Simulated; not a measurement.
# Au4Be3, PBE: a self-consistent calculation at fixed positions

Program: an electronic-structure code (development build), plane waves with its own PAW datasets. The cell is a crystal's, with a point defect. It was generated, and needn't be a real material.

## Input

Lengths are in Å, energies in eV and positions fractional. Keys for the starting density, mixing and convergence are left out.

```yaml
crystal:
  lattice:
    - [4.853167, -0.081663, -0.025107]
    - [-0.081663, 4.528485, -0.14545]
    - [-0.025107, -0.14545, 4.735153]
  atoms:
    - { symbol: Au, position: [0.138115, 0.141033, 0.147464] }
    - { symbol: Au, position: [0.358363, 0.844328, 0.654286] }
    - { symbol: Au, position: [0.651504, 0.354063, 0.852494] }
    - { symbol: Au, position: [0.842623, 0.653885, 0.342541] }
    - { symbol: Be, position: [0.838825, 0.845941, 0.845487] }
    - { symbol: Be, position: [0.657926, 0.165759, 0.335816] }
    - { symbol: Be, position: [0.345189, 0.658657, 0.167487] }
kpoints:
  mp_grid: { grid: [4, 4, 4], shift: [0.5, 0.0, 0.5] }
magnetization:
  spin_polarized: false
scf:
  occupations: { method: fermi_dirac }
  lower_state_search: "off"
hamiltonian:
  pseudopotentials: { kind: paw }
  xc: pbe
basis:
  ecutwfc: 420
```

## Result

- Free energy: -52876.0122 eV per cell, -7553.7160 eV per atom (its zero depends on the PAW datasets)
- Energy extrapolated to zero smearing: -52875.9729 eV per cell
- Valence electrons: 82
- k-points at the start of the run: 32
- Spin: not polarised

Electrons near each atom are the smooth valence density's integral over a sphere (radii in Å: Au 1.40, Be 1.31). The spheres may overlap, only waves up to 11 Å⁻¹ are summed, and the values aren't ionic charges.

| Atom | Electrons |
|---|---|
| Au 1 | 17.96 |
| Au 2 | 17.92 |
| Au 3 | 17.99 |
| Au 4 | 18.02 |
| Be 5 | 2.04 |
| Be 6 | 1.95 |
| Be 7 | 1.95 |

Long-wave Fourier components of the smooth valence density, as its integral over the cell times exp(-iG·r), in electrons:

| h k l | d, Å | Re | Im |
|---|---|---|---|
| 1 0 0 | 4.851 | -0.89 | 2.72 |
| 0 0 1 | 4.728 | 1.94 | -1.18 |
| 0 1 0 | 4.520 | 0.79 | 2.14 |
| 1 0 -1 | 3.406 | 0.92 | 24.2 |
| 0 1 -1 | 3.375 | 0.22 | -22.6 |
| 1 -1 0 | 3.367 | 0.84 | -22.1 |
| 1 0 1 | 3.365 | 1.95 | -24.2 |
| 1 1 0 | 3.250 | 2.05 | -23.8 |
| 0 1 1 | 3.169 | -0.14 | -22.4 |
| 1 -1 1 | 2.794 | 8.43 | -23.8 |
| 1 1 -1 | 2.748 | 9.30 | -21.6 |
| 1 -1 -1 | 2.694 | 9.05 | 21.1 |
| 1 1 1 | 2.614 | 9.04 | 19.4 |
| 2 0 0 | 2.425 | -10.5 | -0.16 |

This state isn't known to be the ground state.
